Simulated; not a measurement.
# Ge2Rh2Tb, r2SCAN: a self-consistent calculation at fixed positions

Program: an electronic-structure code (development build), plane waves with its own PAW datasets. The cell is strained, with displaced atoms. It was generated, and needn't be a real material.

## Input

Lengths are in Å, energies in eV and positions fractional. Keys for the starting density, mixing and convergence are left out.

```yaml
crystal:
  lattice:
    - [0.058644, 4.26398, 0.053676]
    - [4.183231, 0.058644, 0.030237]
    - [2.083197, 2.094314, -5.131157]
  atoms:
    - { symbol: Ge, position: [0.373799, 0.367397, 0.238651] }
    - { symbol: Ge, position: [0.617188, 0.622094, 0.780416] }
    - { symbol: Rh, position: [0.711158, 0.231335, 0.509938], spin: 1.0 }
    - { symbol: Rh, position: [0.248821, 0.735273, 0.512798], spin: 1.0 }
    - { symbol: Tb, position: [0.012072, 0.983103, 0.006466], spin: 6.0 }
kpoints:
  mp_grid: { grid: [5, 5, 4], shift: [0.5, 0.0, 0.5] }
magnetization:
  spin_polarized: true
scf:
  occupations: { method: fermi_dirac }
hamiltonian:
  pseudopotentials: { kind: paw }
  xc: r2scan
basis:
  ecutwfc: 500
```

## Result

- Free energy: -31397.5518 eV per cell, -6279.5104 eV per atom (its zero depends on the PAW datasets)
- Energy extrapolated to zero smearing: -31397.4990 eV per cell
- Valence electrons: 81
- k-points at the start of the run: 50
- Spin: collinear
- Total spin moment of the cell: about 6.0 μB

Electrons near each atom are the smooth valence density's integral over a sphere (radii in Å: Ge 1.40, Rh 1.40, Tb 1.40). The spheres may overlap, only waves up to 11 Å⁻¹ are summed, and the values aren't ionic charges. The spin moments are the program's own, from other spheres that don't overlap.

| Atom | Electrons | Spin moment, μB |
|---|---|---|
| Ge 1 | 13.34 | -0.01 |
| Ge 2 | 13.34 | -0.01 |
| Rh 3 | 16.36 | 0.01 |
| Rh 4 | 16.37 | 0.01 |
| Tb 5 | 16.63 | 5.96 |

Long-wave Fourier components of the smooth valence density, as the integral over the cell of the density times exp(-iG·r), in electrons:

| h k l | d, Å | Re | Im |
|---|---|---|---|
| 0 0 1 | 5.171 | -10.2 | 1.25 |
| 1 0 0 | 3.976 | -5.34 | -1.90 |
| 1 0 1 | 3.906 | -0.38 | -0.88 |
| 0 1 0 | 3.896 | -1.47 | 0.97 |
| 0 1 1 | 3.858 | -4.63 | 1.35 |
| 1 1 1 | 3.027 | 9.67 | -3.52 |
| 1 -1 0 | 2.945 | 9.20 | -2.58 |
| 1 0 -1 | 2.714 | 23.4 | 0.99 |
| 0 1 -1 | 2.679 | 21.4 | 2.56 |
| 1 0 2 | 2.648 | 16.8 | -2.42 |
| 1 1 0 | 2.645 | 28.8 | 4.66 |
| 0 1 2 | 2.642 | 19.5 | -0.51 |
| 0 0 2 | 2.586 | 11.4 | -1.41 |
| 1 1 2 | 2.581 | 32.8 | 0.85 |

This state isn't known to be the ground state. An open f shell has many self-consistent states, and a run often ends in a higher one.
